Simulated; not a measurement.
# ScLi2, a composed functional: a self-consistent calculation at fixed positions

Program: an electronic-structure code (development build), plane waves with its own PAW datasets. The cell is a known structure type with other elements put in, at an estimated volume. It was generated, and needn't be a real material.

## Input

Lengths are in Å, energies in eV and positions fractional. Keys for the starting density, mixing and convergence are left out.

```yaml
crystal:
  lattice:
    - [1.771156, 3.067731, 0.0]
    - [-1.771156, 3.067731, 0.0]
    - [0.0, 0.0, 3.958392]
  atoms:
    - { symbol: Sc, position: [0.0, 0.0, 0.0] }
    - { symbol: Li, position: [0.3333, 0.3334, 0.5] }
    - { symbol: Li, position: [0.6666, 0.6667, 0.5] }
kpoints:
  mp_grid: { grid: [4, 4, 3], shift: [0, 0, 0] }
magnetization:
  spin_polarized: false
scf:
  occupations: { method: methfessel_paxton, width: 0.0235 }
hamiltonian:
  pseudopotentials: { kind: paw }
  xc:
    exchange: pbe
    correlation: pbe
    exx: [{ coeff: 0.317, omega: 1.004 }, { coeff: 0.073 }]
basis:
  ecutwfc: 420
```

## Result

The hybrid ran on the mesh above. Its free energy and density were then corrected to a 6×6×5 mesh, by adding the change that a PBE run showed between the two meshes.

- Free energy: -2543.4430 eV per cell, -847.8143 eV per atom (its zero depends on the PAW datasets)
- Valence electrons: 17
- k-points at the start of the run: 14
- Spin: not polarised

Electrons near each atom are the smooth valence density's integral over a sphere (radii in Å: Sc 1.40, Li 1.40). The spheres may overlap, only waves up to 11 Å⁻¹ are summed, and the values aren't ionic charges.

| Atom | Electrons |
|---|---|
| Sc 1 | 9.41 |
| Li 2 | 3.18 |
| Li 3 | 3.18 |

Long-wave Fourier components of the smooth valence density, as its integral over the cell times exp(-iG·r), in electrons:

| h k l | d, Å | Re | Im |
|---|---|---|---|
| 0 0 1 | 3.958 | 3.28 | 0.00 |
| 0 1 0 | 3.068 | 4.50 | 0.00 |
| 1 0 0 | 3.068 | 4.50 | 0.00 |
| 1 1 0 | 3.068 | 4.44 | 0.00 |
| 0 1 1 | 2.425 | 6.63 | 0.00 |
| 0 1 -1 | 2.425 | 6.63 | 0.00 |
| 1 0 1 | 2.425 | 6.63 | 0.00 |
| 1 0 -1 | 2.425 | 6.63 | 0.00 |
| 1 1 1 | 2.425 | 6.64 | 0.00 |
| 1 1 -1 | 2.425 | 6.64 | 0.00 |
| 0 0 2 | 1.979 | 7.06 | 0.00 |
| 1 -1 0 | 1.771 | 6.24 | 0.00 |
| 1 2 0 | 1.771 | 6.24 | 0.00 |
| 2 1 0 | 1.771 | 6.24 | 0.00 |

This state isn't known to be the ground state.
